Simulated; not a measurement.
# IrS2Er3Mn3, LDA: a self-consistent calculation at fixed positions

Program: an electronic-structure code (development build), plane waves with its own PAW datasets. The cell is a known structure type with other elements put in, at an estimated volume. It was generated, and needn't be a real material.

## Input

Lengths are in Å, energies in eV and positions fractional. Keys for the starting density, mixing and convergence are left out.

```yaml
crystal:
  lattice:
    - [3.475869, 6.020379, 0.0]
    - [-3.475869, 6.020379, 0.0]
    - [0.0, 0.0, 4.238791]
  atoms:
    - { symbol: Ir, position: [0.0, 0.0, 0.5] }
    - { symbol: S, position: [0.3333, 0.3334, 0.0] }
    - { symbol: S, position: [0.6667, 0.6666, 0.0] }
    - { symbol: Er, position: [0.569, 0.431, 0.5] }
    - { symbol: Er, position: [0.431, 0.0, 0.5] }
    - { symbol: Er, position: [0.0, 0.569, 0.5] }
    - { symbol: Mn, position: [0.261, 0.739, 0.0] }
    - { symbol: Mn, position: [0.739, 0.0, 0.0] }
    - { symbol: Mn, position: [0.0, 0.261, 0.0] }
kpoints:
  mp_grid: { grid: [3, 3, 4], shift: [0.0, 0.0, 0.0] }
magnetization:
  spin_polarized: false
scf:
  occupations: { method: gaussian, width: 0.0442 }
  lower_state_search: "off"
hamiltonian:
  pseudopotentials: { kind: paw }
  xc: lda
basis:
  ecutwfc: 420
```

## Result

- Free energy: -60512.7513 eV per cell, -6723.6390 eV per atom (its zero depends on the PAW datasets)
- Energy extrapolated to zero smearing: -60512.7119 eV per cell
- Valence electrons: 140
- k-points at the start of the run: 12
- Spin: not polarised

Electrons near each atom are the smooth valence density's integral over a sphere (radii in Å: Ir 1.40, S 1.32, Er 1.40, Mn 1.40). The spheres may overlap, only waves up to 11 Å⁻¹ are summed, and the values aren't ionic charges.

| Atom | Electrons |
|---|---|
| Ir 1 | 15.72 |
| S 2 | 5.34 |
| S 3 | 5.34 |
| Er 4 | 20.06 |
| Er 5 | 20.06 |
| Er 6 | 20.06 |
| Mn 7 | 14.23 |
| Mn 8 | 14.23 |
| Mn 9 | 14.23 |

Long-wave Fourier components of the smooth valence density, as its integral over the cell times exp(-iG·r), in electrons:

| h k l | d, Å | Re | Im |
|---|---|---|---|
| 0 1 0 | 6.020 | 5.86 | 0.00 |
| 1 0 0 | 6.020 | 5.87 | 0.00 |
| 1 1 0 | 6.020 | 5.87 | 0.00 |
| 0 0 1 | 4.239 | -20.3 | 0.00 |
| 1 2 0 | 3.476 | -13.7 | -1.35 |
| 1 -1 0 | 3.476 | -13.7 | -1.35 |
| 2 1 0 | 3.476 | -13.7 | 1.35 |
| 0 1 1 | 3.466 | 8.12 | 0.00 |
| 0 1 -1 | 3.466 | 8.12 | 0.00 |
| 1 0 1 | 3.466 | 8.12 | 0.00 |
| 1 0 -1 | 3.466 | 8.12 | 0.00 |
| 1 1 1 | 3.466 | 8.12 | 0.00 |
| 1 1 -1 | 3.466 | 8.12 | 0.00 |
| 0 2 0 | 3.010 | 30.6 | 0.00 |

This state isn't known to be the ground state.
